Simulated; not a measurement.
# Ti2Ge2N2, a composed functional: a self-consistent calculation at fixed positions

Program: an electronic-structure code (development build), plane waves with its own PAW datasets. The cell is a known structure type with other elements put in, at an estimated volume. It was generated, and needn't be a real material.

## Input

Lengths are in Å, energies in eV and positions fractional. Keys for the starting density, mixing and convergence are left out.

```yaml
crystal:
  lattice:
    - [3.581272, 0.0, 0.0]
    - [0.0, 3.581272, 0.0]
    - [0.0, 0.0, 6.752393]
  atoms:
    - { symbol: Ti, position: [0.75, 0.25, 0.0] }
    - { symbol: Ti, position: [0.25, 0.75, 0.0] }
    - { symbol: Ge, position: [0.25, 0.25, 0.259] }
    - { symbol: Ge, position: [0.75, 0.75, 0.741] }
    - { symbol: "N", position: [0.25, 0.25, 0.656] }
    - { symbol: "N", position: [0.75, 0.75, 0.344] }
kpoints:
  mp_grid: { grid: [5, 5, 3], shift: [0.0, 0.0, 0.5] }
magnetization:
  spin_polarized: false
scf:
  occupations: { method: gaussian, width: 0.0841 }
  lower_state_search: "off"
hamiltonian:
  pseudopotentials: { kind: paw }
  xc: { exchange: r2scan, correlation: pbe }
basis:
  ecutwfc: 500
```

## Result

- Free energy: -14373.6484 eV per cell, -2395.6081 eV per atom (its zero depends on the PAW datasets)
- Energy extrapolated to zero smearing: -14373.6432 eV per cell
- Valence electrons: 62
- k-points at the start of the run: 12
- Spin: not polarised

Electrons near each atom are the smooth valence density's integral over a sphere (radii in Å: Ti 1.40, Ge 1.40, N 1.02). The spheres may overlap, only waves up to 11 Å⁻¹ are summed, and the values aren't ionic charges.

| Atom | Electrons |
|---|---|
| Ti 1 | 11.47 |
| Ti 2 | 11.47 |
| Ge 3 | 12.96 |
| Ge 4 | 12.96 |
| N 5 | 4.33 |
| N 6 | 4.33 |

Long-wave Fourier components of the smooth valence density, as its integral over the cell times exp(-iG·r), in electrons:

| h k l | d, Å | Re | Im |
|---|---|---|---|
| 0 0 1 | 6.752 | 14.7 | 0.00 |
| 0 0 2 | 3.376 | -6.88 | 0.00 |
| 0 1 1 | 3.164 | -14.0 | 0.00 |
| 0 1 -1 | 3.164 | 14.0 | 0.00 |
| 1 0 1 | 3.164 | -14.0 | 0.00 |
| 1 0 -1 | 3.164 | 14.0 | 0.00 |
| 1 1 0 | 2.532 | -10.4 | 0.00 |
| 1 -1 0 | 2.532 | 10.4 | 0.00 |
| 0 1 2 | 2.457 | -3.31 | 0.00 |
| 0 1 -2 | 2.457 | 3.31 | 0.00 |
| 1 0 2 | 2.457 | -3.31 | 0.00 |
| 1 0 -2 | 2.457 | 3.31 | 0.00 |
| 1 1 1 | 2.371 | 15.3 | 0.00 |
| 1 1 -1 | 2.371 | 15.3 | 0.00 |

This state isn't known to be the ground state.
